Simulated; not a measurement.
# ICa2N, PBE: a self-consistent calculation at fixed positions

Program: an electronic-structure code (development build), plane waves with its own PAW datasets. The cell is a known structure type with other elements put in, at an estimated volume. It was generated, and needn't be a real material.

## Input

Lengths are in Å, energies in eV and positions fractional. Keys for the starting density, mixing and convergence are left out.

```yaml
crystal:
  lattice:
    - [3.887237, 0.0, 0.0]
    - [-1.943618, 3.366451, 0.0]
    - [0.0, -2.244297, 7.459216]
  atoms:
    - { symbol: I, position: [0.0, 0.0, 0.0] }
    - { symbol: Ca, position: [0.22397, 0.44794, 0.67191] }
    - { symbol: Ca, position: [0.77603, 0.55206, 0.32809] }
    - { symbol: "N", position: [0.5, 0.0, 0.5] }
kpoints:
  mp_grid: { grid: [5, 6, 3], shift: [0.5, 0.5, 0.0] }
magnetization:
  spin_polarized: false
scf:
  occupations: { method: fermi_dirac }
  lower_state_search: "off"
hamiltonian:
  pseudopotentials: { kind: paw }
  xc: pbe
basis:
  ecutwfc: 420
```

## Result

- Free energy: -11535.2051 eV per cell, -2883.8013 eV per atom (its zero depends on the PAW datasets)
- Energy extrapolated to zero smearing: -11535.2051 eV per cell
- Valence electrons: 42
- k-points at the start of the run: 45
- Spin: not polarised

Electrons near each atom are the smooth valence density's integral over a sphere (radii in Å: I 1.40, Ca 1.40, N 1.02). The spheres may overlap, only waves up to 11 Å⁻¹ are summed, and the values aren't ionic charges.

| Atom | Electrons |
|---|---|
| I 1 | 15.19 |
| Ca 2 | 8.47 |
| Ca 3 | 8.47 |
| N 4 | 4.62 |

Long-wave Fourier components of the smooth valence density, as the integral over the cell of the density times exp(-iG·r), in electrons:

| h k l | d, Å | Re | Im |
|---|---|---|---|
| 0 0 1 | 7.459 | 2.21 | 0.00 |
| 0 0 2 | 3.730 | 8.90 | 0.00 |
| 0 1 -1 | 3.329 | 9.12 | 0.00 |
| 1 0 0 | 3.329 | 9.12 | 0.00 |
| 1 -1 0 | 3.329 | 9.12 | 0.00 |
| 0 1 0 | 3.224 | 3.24 | 0.00 |
| 1 0 -1 | 3.224 | 3.24 | 0.00 |
| 1 -1 1 | 3.224 | 3.24 | 0.00 |
| 0 1 -2 | 2.885 | 21.8 | 0.00 |
| 1 0 1 | 2.885 | 21.8 | 0.00 |
| 1 -1 -1 | 2.885 | 21.8 | 0.00 |
| 0 1 1 | 2.690 | 13.5 | 0.00 |
| 1 0 -2 | 2.690 | 13.5 | 0.00 |
| 1 -1 2 | 2.690 | 13.5 | 0.00 |

This state isn't known to be the ground state.
